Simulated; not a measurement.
# Ga2Mn6C2, a composed functional: a self-consistent calculation at fixed positions

Program: an electronic-structure code (development build), plane waves with its own PAW datasets. The cell is strained, with displaced atoms. It was generated, and needn't be a real material.

## Input

Lengths are in Å, energies in eV and positions fractional. Keys for the starting density, mixing and convergence are left out.

```yaml
crystal:
  lattice:
    - [3.85392, 0.013509, -3.854534]
    - [0.018795, 3.860985, 0.005287]
    - [3.860417, 0.024082, 3.861031]
  atoms:
    - { symbol: Ga, position: [0.005402, 0.010979, 0.000878] }
    - { symbol: Ga, position: [0.462486, 0.028296, 0.501369] }
    - { symbol: Mn, position: [0.254971, 0.510426, 0.743499] }
    - { symbol: Mn, position: [0.743639, 0.518045, 0.223955] }
    - { symbol: Mn, position: [0.989246, 0.000277, 0.480059] }
    - { symbol: Mn, position: [0.512008, 0.031109, 0.014984] }
    - { symbol: Mn, position: [0.255263, 0.487497, 0.257548] }
    - { symbol: Mn, position: [0.768655, 0.507349, 0.746475] }
    - { symbol: C, position: [0.003764, 0.478321, 0.501973] }
    - { symbol: C, position: [0.516907, 0.498694, 0.987316] }
kpoints:
  mp_grid: { grid: [4, 5, 4], shift: [0.0, 0.5, 0.5] }
magnetization:
  spin_polarized: false
scf:
  occupations: { method: fermi_dirac }
  lower_state_search: "off"
hamiltonian:
  pseudopotentials: { kind: paw }
  xc: { exchange: rpw86, correlation: pbe }
basis:
  ecutwfc: 420
```

## Result

- Free energy: -31672.6138 eV per cell, -3167.2614 eV per atom (its zero depends on the PAW datasets)
- Energy extrapolated to zero smearing: -31672.3237 eV per cell
- Valence electrons: 124
- k-points at the start of the run: 40
- Spin: not polarised

Electrons near each atom are the smooth valence density's integral over a sphere (radii in Å: Ga 1.40, Mn 1.40, C 1.06). The spheres may overlap, only waves up to 11 Å⁻¹ are summed, and the values aren't ionic charges.

| Atom | Electrons |
|---|---|
| Ga 1 | 12.23 |
| Ga 2 | 12.25 |
| Mn 3 | 15.15 |
| Mn 4 | 15.21 |
| Mn 5 | 15.15 |
| Mn 6 | 15.19 |
| Mn 7 | 15.10 |
| Mn 8 | 15.22 |
| C 9 | 4.36 |
| C 10 | 4.44 |

Long-wave Fourier components of the smooth valence density, as its integral over the cell times exp(-iG·r), in electrons:

| h k l | d, Å | Re | Im |
|---|---|---|---|
| 0 0 1 | 5.460 | 0.73 | -2.40 |
| 1 0 0 | 5.451 | 0.50 | -0.97 |
| 0 1 0 | 3.861 | -9.32 | -3.56 |
| 1 0 -1 | 3.858 | -9.30 | 4.08 |
| 1 0 1 | 3.857 | -9.10 | 6.47 |
| 0 1 1 | 3.166 | -1.66 | -3.33 |
| 1 1 0 | 3.158 | -1.65 | 1.70 |
| 1 -1 0 | 3.143 | 2.58 | -3.78 |
| 0 1 -1 | 3.139 | 0.41 | 2.23 |
| 1 1 1 | 2.742 | 2.61 | -0.42 |
| 1 -1 -1 | 2.733 | 1.37 | 2.96 |
| 0 0 2 | 2.730 | 2.00 | -2.85 |
| 2 0 0 | 2.725 | 1.02 | 5.36 |
| 1 1 -1 | 2.725 | 1.79 | -0.80 |

This state isn't known to be the ground state.
